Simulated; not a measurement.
# Cu2FeSnS4, PBE with spin-orbit coupling: a self-consistent calculation at fixed positions

Program: an electronic-structure code (development build), plane waves with its own PAW datasets. The cell matches entry 9004745 of the Crystallography Open Database, at 0.970 times its volume per atom.

## Input

Lengths are in Å, energies in eV and positions fractional. Keys for the starting density, mixing and convergence are left out.

```yaml
crystal:
  lattice:
    - [-2.69710114, 2.69710114, 5.30858001]
    - [2.69710114, -2.69710114, 5.30858001]
    - [2.69710114, 2.69710114, -5.30858001]
  atoms:
    - { symbol: Cu, position: [0.75, 0.25, 0.5], spin: 1, spin_axis: [0.4126, 0.4126, -0.81211] }
    - { symbol: Cu, position: [0.25, 0.75, 0.5], spin: -1, spin_axis: [0.4126, 0.4126, -0.81211] }
    - { symbol: Fe, position: [0.0, 0.0, 0.0], spin: 4, spin_axis: [0.4126, 0.4126, -0.81211] }
    - { symbol: Sn, position: [0.5, 0.5, 0.0] }
    - { symbol: S, position: [0.62593, 0.62593, 0.51162] }
    - { symbol: S, position: [0.37407, 0.88569, 0.0] }
    - { symbol: S, position: [0.11431, 0.11431, 0.48838] }
    - { symbol: S, position: [0.88569, 0.37407, 0.0] }
kpoints:
  mp_grid: { grid: [4, 4, 5], shift: [0.0, 0.0, 0.0] }
magnetization:
  noncollinear: true
  spin_orbit: true
scf:
  occupations: { method: fermi_dirac, width: 0.0325 }
hamiltonian:
  pseudopotentials: { kind: paw_fr }
  xc: pbe
basis:
  ecutwfc: 420
```

## Result

- Free energy: -27368.8988 eV per cell, -3421.1124 eV per atom (its zero depends on the PAW datasets)
- Energy extrapolated to zero smearing: -27368.8959 eV per cell
- Valence electrons: 92
- k-points at the start of the run: 80
- Spin: spinor wavefunctions
- Total spin moment of the cell: about (2.8, 2.8, -0.1) μB

Electrons near each atom are the smooth valence density's integral over a sphere (radii in Å: Cu 1.40, Fe 1.40, Sn 1.40, S 1.32). The spheres may overlap, only waves up to 11 Å⁻¹ are summed, and the values aren't ionic charges. The spin moments are the program's own, under a smooth weight round each atom that overlaps its neighbours', so an atom can show some of a neighbour's spin and they needn't add up to the total.

| Atom | Electrons | Spin moment (x, y, z), μB |
|---|---|---|
| Cu 1 | 18.79 | 0.08, 0.08, 0.00 |
| Cu 2 | 18.79 | 0.08, 0.08, 0.00 |
| Fe 3 | 15.60 | 2.10, 2.10, -0.07 |
| Sn 4 | 12.53 | 0.01, 0.01, 0.00 |
| S 5 | 5.52 | 0.07, 0.07, 0.00 |
| S 6 | 5.52 | 0.07, 0.07, 0.00 |
| S 7 | 5.52 | 0.07, 0.07, 0.00 |
| S 8 | 5.52 | 0.07, 0.07, 0.00 |

Long-wave Fourier components of the smooth valence density, as its integral over the cell times exp(-iG·r), in electrons:

| h k l | d, Å | Re | Im |
|---|---|---|---|
| 1 1 -1 | 5.309 | -10.2 | 0.00 |
| 0 1 0 | 4.809 | 3.34 | 0.00 |
| 0 1 -1 | 4.809 | 3.34 | 0.00 |
| 1 0 0 | 4.809 | 3.34 | 0.00 |
| 1 0 -1 | 4.809 | 3.34 | 0.00 |
| 0 0 1 | 3.814 | -9.58 | 0.00 |
| 1 -1 0 | 3.814 | -9.58 | 0.00 |
| 0 2 -1 | 3.098 | 49.4 | 11.1 |
| 1 1 0 | 3.098 | 49.4 | -11.1 |
| 1 1 -2 | 3.098 | 49.4 | -11.1 |
| 2 0 -1 | 3.098 | 49.4 | 11.1 |
| 1 2 -2 | 2.959 | 3.00 | 0.00 |
| 1 2 -1 | 2.959 | 3.00 | 0.00 |
| 2 1 -2 | 2.959 | 3.00 | 0.00 |

This state isn't known to be the ground state.
